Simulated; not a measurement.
# Br10Re4Ag2, a composed functional: a self-consistent calculation at fixed positions

Program: an electronic-structure code (development build), plane waves with its own PAW datasets. The cell is a known structure type with other elements put in, at an estimated volume. It was generated, and needn't be a real material.

## Input

Lengths are in Å, energies in eV and positions fractional. Keys for the starting density, mixing and convergence are left out.

```yaml
crystal:
  lattice:
    - [0.0, 6.78733792, 0.0]
    - [8.0340416, -3.39366947, 0.0]
    - [0.79678312, 0.0, -7.6399076]
  atoms:
    - { symbol: Br, position: [0.47157, 0.1752, 0.5796] }
    - { symbol: Br, position: [0.29637, 0.8248, 0.9204] }
    - { symbol: Br, position: [0.52843, 0.8248, 0.4204] }
    - { symbol: Br, position: [0.70363, 0.1752, 0.0796] }
    - { symbol: Re, position: [0.33551, 0.20716, 0.93609] }
    - { symbol: Re, position: [0.12835, 0.79284, 0.56391] }
    - { symbol: Re, position: [0.66449, 0.79284, 0.06391] }
    - { symbol: Re, position: [0.87165, 0.20716, 0.43609] }
    - { symbol: Ag, position: [0.5, 0.5, 0.5] }
    - { symbol: Ag, position: [0.0, 0.5, 0.0] }
    - { symbol: Br, position: [0.13548, 0.4411, 0.68109] }
    - { symbol: Br, position: [0.69438, 0.5589, 0.81891] }
    - { symbol: Br, position: [0.86452, 0.5589, 0.31891] }
    - { symbol: Br, position: [0.30562, 0.4411, 0.18109] }
    - { symbol: Br, position: [0.075, 0.0, 0.25] }
    - { symbol: Br, position: [0.925, 0.0, 0.75] }
kpoints:
  mp_grid: { grid: [3, 3, 3], shift: [0.0, 0.0, 0.5] }
magnetization:
  spin_polarized: false
scf:
  occupations: { method: fermi_dirac, width: 0.1128 }
  lower_state_search: "off"
hamiltonian:
  pseudopotentials: { kind: paw }
  xc: { exchange: r2scan, correlation: pbesol }
basis:
  ecutwfc: 500
```

## Result

- Free energy: -86774.1961 eV per cell, -5423.3873 eV per atom (its zero depends on the PAW datasets)
- Energy extrapolated to zero smearing: -86773.8624 eV per cell
- Valence electrons: 168
- k-points at the start of the run: 10
- Spin: not polarised

Electrons near each atom are the smooth valence density's integral over a sphere (radii in Å: Br 1.40, Re 1.40, Ag 1.40). The spheres may overlap, only waves up to 11 Å⁻¹ are summed, and the values aren't ionic charges.

| Atom | Electrons |
|---|---|
| Br 1 | 6.06 |
| Br 2 | 6.06 |
| Br 3 | 6.06 |
| Br 4 | 6.06 |
| Re 5 | 12.97 |
| Re 6 | 12.97 |
| Re 7 | 12.97 |
| Re 8 | 12.97 |
| Ag 9 | 18.00 |
| Ag 10 | 18.00 |
| Br 11 | 6.08 |
| Br 12 | 6.08 |
| Br 13 | 6.08 |
| Br 14 | 6.08 |
| Br 15 | 6.00 |
| Br 16 | 6.00 |

Long-wave Fourier components of the smooth valence density, as its integral over the cell times exp(-iG·r), in electrons:

| h k l | d, Å | Re | Im |
|---|---|---|---|
| 0 1 0 | 7.991 | -20.7 | 0.00 |
| 1 0 0 | 6.247 | 3.74 | 0.00 |
| 1 -1 0 | 6.247 | 3.74 | 0.00 |
| 1 0 1 | 4.935 | 21.8 | 0.00 |
| 1 -1 -1 | 4.935 | -21.8 | 0.00 |
| 1 0 -1 | 4.743 | -4.91 | 0.00 |
| 1 -1 1 | 4.743 | 4.91 | 0.00 |
| 1 1 0 | 4.191 | -0.94 | 0.00 |
| 1 -2 0 | 4.191 | -0.94 | 0.00 |
| 0 2 0 | 3.995 | 5.11 | 0.00 |
| 0 0 2 | 3.820 | 47.4 | 0.00 |
| 1 1 1 | 3.808 | -56.7 | 0.00 |
| 1 -2 -1 | 3.808 | 56.7 | 0.00 |
| 0 1 2 | 3.595 | -4.73 | 0.00 |

This state isn't known to be the ground state.
